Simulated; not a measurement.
# Cs2YCl6Na, a composed functional: a self-consistent calculation at fixed positions

Program: an electronic-structure code (development build), plane waves with its own PAW datasets. The cell is a known structure type with other elements put in, then strained and with its atoms displaced. It was generated, and needn't be a real material.

## Input

Lengths are in Å, energies in eV and positions fractional. Keys for the starting density, mixing and convergence are left out.

```yaml
crystal:
  lattice:
    - [0.110215, 5.735384, 5.588138]
    - [5.597922, 0.158029, 5.540324]
    - [5.548519, 5.638166, 0.207432]
  atoms:
    - { symbol: Cs, position: [0.246267, 0.266729, 0.204944] }
    - { symbol: Cs, position: [0.783393, 0.757721, 0.689746] }
    - { symbol: "Y", position: [0.029324, 0.980986, 0.964653] }
    - { symbol: Cl, position: [0.754361, 0.235004, 0.261922] }
    - { symbol: Cl, position: [0.243931, 0.746149, 0.257966] }
    - { symbol: Cl, position: [0.242913, 0.745532, 0.794293] }
    - { symbol: Cl, position: [0.75257, 0.24359, 0.758416] }
    - { symbol: Cl, position: [0.235105, 0.239812, 0.776117] }
    - { symbol: Cl, position: [0.755147, 0.717265, 0.278773] }
    - { symbol: Na, position: [0.477347, 0.51877, 0.487982] }
kpoints:
  mp_grid: { grid: [3, 3, 3], shift: [0.5, 0.0, 0.0] }
magnetization:
  spin_polarized: false
scf:
  occupations: { method: cold, width: 0.0641 }
  lower_state_search: "off"
hamiltonian:
  pseudopotentials: { kind: paw }
  xc: { exchange: r2scan, correlation: pbe }
basis:
  ecutwfc: 500
```

## Result

- Free energy: -23244.1610 eV per cell, -2324.4161 eV per atom (its zero depends on the PAW datasets)
- Energy extrapolated to zero smearing: -23244.1610 eV per cell
- Valence electrons: 80
- k-points at the start of the run: 14
- Spin: not polarised

Electrons near each atom are the smooth valence density's integral over a sphere (radii in Å: Cs 1.40, Y 1.40, Cl 1.28, Na 1.40). The spheres may overlap, only waves up to 11 Å⁻¹ are summed, and the values aren't ionic charges.

| Atom | Electrons |
|---|---|
| Cs 1 | 6.68 |
| Cs 2 | 6.69 |
| Y 3 | 8.83 |
| Cl 4 | 6.24 |
| Cl 5 | 6.26 |
| Cl 6 | 6.40 |
| Cl 7 | 6.25 |
| Cl 8 | 6.28 |
| Cl 9 | 6.25 |
| Na 10 | 8.24 |

Long-wave Fourier components of the smooth valence density, as its integral over the cell times exp(-iG·r), in electrons:

| h k l | d, Å | Re | Im |
|---|---|---|---|
| 1 1 1 | 6.566 | 1.55 | 0.18 |
| 1 0 0 | 6.393 | 3.68 | -2.61 |
| 0 1 0 | 6.322 | -0.14 | 1.82 |
| 0 0 1 | 6.244 | 0.91 | 0.62 |
| 1 0 1 | 5.603 | 15.3 | -4.07 |
| 0 1 1 | 5.516 | 15.6 | 0.01 |
| 1 1 0 | 5.455 | 15.7 | 1.10 |
| 2 1 1 | 4.001 | 13.1 | 0.97 |
| 1 1 2 | 3.950 | 12.2 | 9.68 |
| 1 2 1 | 3.935 | 13.3 | 1.91 |
| 1 -1 0 | 3.912 | 12.6 | -0.57 |
| 1 0 -1 | 3.824 | 12.1 | -8.80 |
| 0 1 -1 | 3.822 | 12.4 | -7.05 |
| 2 1 2 | 3.428 | 1.49 | -1.14 |

This state isn't known to be the ground state.
